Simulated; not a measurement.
# K2LaReF6, PBE with spin-orbit coupling: a self-consistent calculation at fixed positions

Program: an electronic-structure code (development build), plane waves with its own PAW datasets. The cell is a known structure type with other elements put in, at an estimated volume. It was generated, and needn't be a real material.

## Input

Lengths are in Å, energies in eV and positions fractional. Keys for the starting density, mixing and convergence are left out.

```yaml
crystal:
  lattice:
    - [0.0, 4.09792, 4.09792]
    - [4.09792, 0.0, 4.09792]
    - [4.09792, 4.09792, 0.0]
  atoms:
    - { symbol: K, position: [0.25, 0.25, 0.25] }
    - { symbol: K, position: [0.75, 0.75, 0.75] }
    - { symbol: La, position: [0.5, 0.5, 0.5] }
    - { symbol: Re, position: [0.0, 0.0, 0.0] }
    - { symbol: F, position: [0.7689, 0.2311, 0.2311] }
    - { symbol: F, position: [0.2311, 0.7689, 0.2311] }
    - { symbol: F, position: [0.2311, 0.7689, 0.7689] }
    - { symbol: F, position: [0.7689, 0.2311, 0.7689] }
    - { symbol: F, position: [0.2311, 0.2311, 0.7689] }
    - { symbol: F, position: [0.7689, 0.7689, 0.2311] }
kpoints:
  mp_grid: { grid: [4, 4, 4], shift: [0.0, 0.0, 0.0] }
magnetization:
  noncollinear: true
  spin_orbit: true
scf:
  occupations: { method: fermi_dirac }
hamiltonian:
  pseudopotentials: { kind: paw_fr }
  xc: pbe
basis:
  ecutwfc: 420
```

## Result

- Free energy: -25076.4804 eV per cell, -2507.6480 eV per atom (its zero depends on the PAW datasets)
- Energy extrapolated to zero smearing: -25076.4267 eV per cell
- Valence electrons: 86
- k-points at the start of the run: 8
- Spin: spinor wavefunctions, with every site's spin moment under 0.01 μB

Electrons near each atom are the smooth valence density's integral over a sphere (radii in Å: K 1.40, La 1.40, Re 1.40, F 0.96). The spheres may overlap, only waves up to 11 Å⁻¹ are summed, and the values aren't ionic charges.

| Atom | Electrons |
|---|---|
| K 1 | 7.89 |
| K 2 | 7.89 |
| La 3 | 8.75 |
| Re 4 | 15.33 |
| F 5 | 6.85 |
| F 6 | 6.85 |
| F 7 | 6.85 |
| F 8 | 6.85 |
| F 9 | 6.85 |
| F 10 | 6.85 |

Long-wave Fourier components of the smooth valence density, as its integral over the cell times exp(-iG·r), in electrons:

| h k l | d, Å | Re | Im |
|---|---|---|---|
| 0 0 1 | 4.732 | 9.03 | 0.00 |
| 0 1 0 | 4.732 | 9.03 | 0.00 |
| 1 0 0 | 4.732 | 9.03 | 0.00 |
| 1 1 1 | 4.732 | 9.03 | 0.00 |
| 0 1 1 | 4.098 | 17.1 | 0.00 |
| 1 0 1 | 4.098 | 17.1 | 0.00 |
| 1 1 0 | 4.098 | 17.1 | 0.00 |
| 0 1 -1 | 2.898 | 11.6 | 0.00 |
| 1 0 -1 | 2.898 | 11.6 | 0.00 |
| 1 1 2 | 2.898 | 11.6 | 0.00 |
| 1 2 1 | 2.898 | 11.6 | 0.00 |
| 1 -1 0 | 2.898 | 11.6 | 0.00 |
| 2 1 1 | 2.898 | 11.6 | 0.00 |
| 0 1 2 | 2.471 | 2.76 | 0.00 |

This state isn't known to be the ground state.
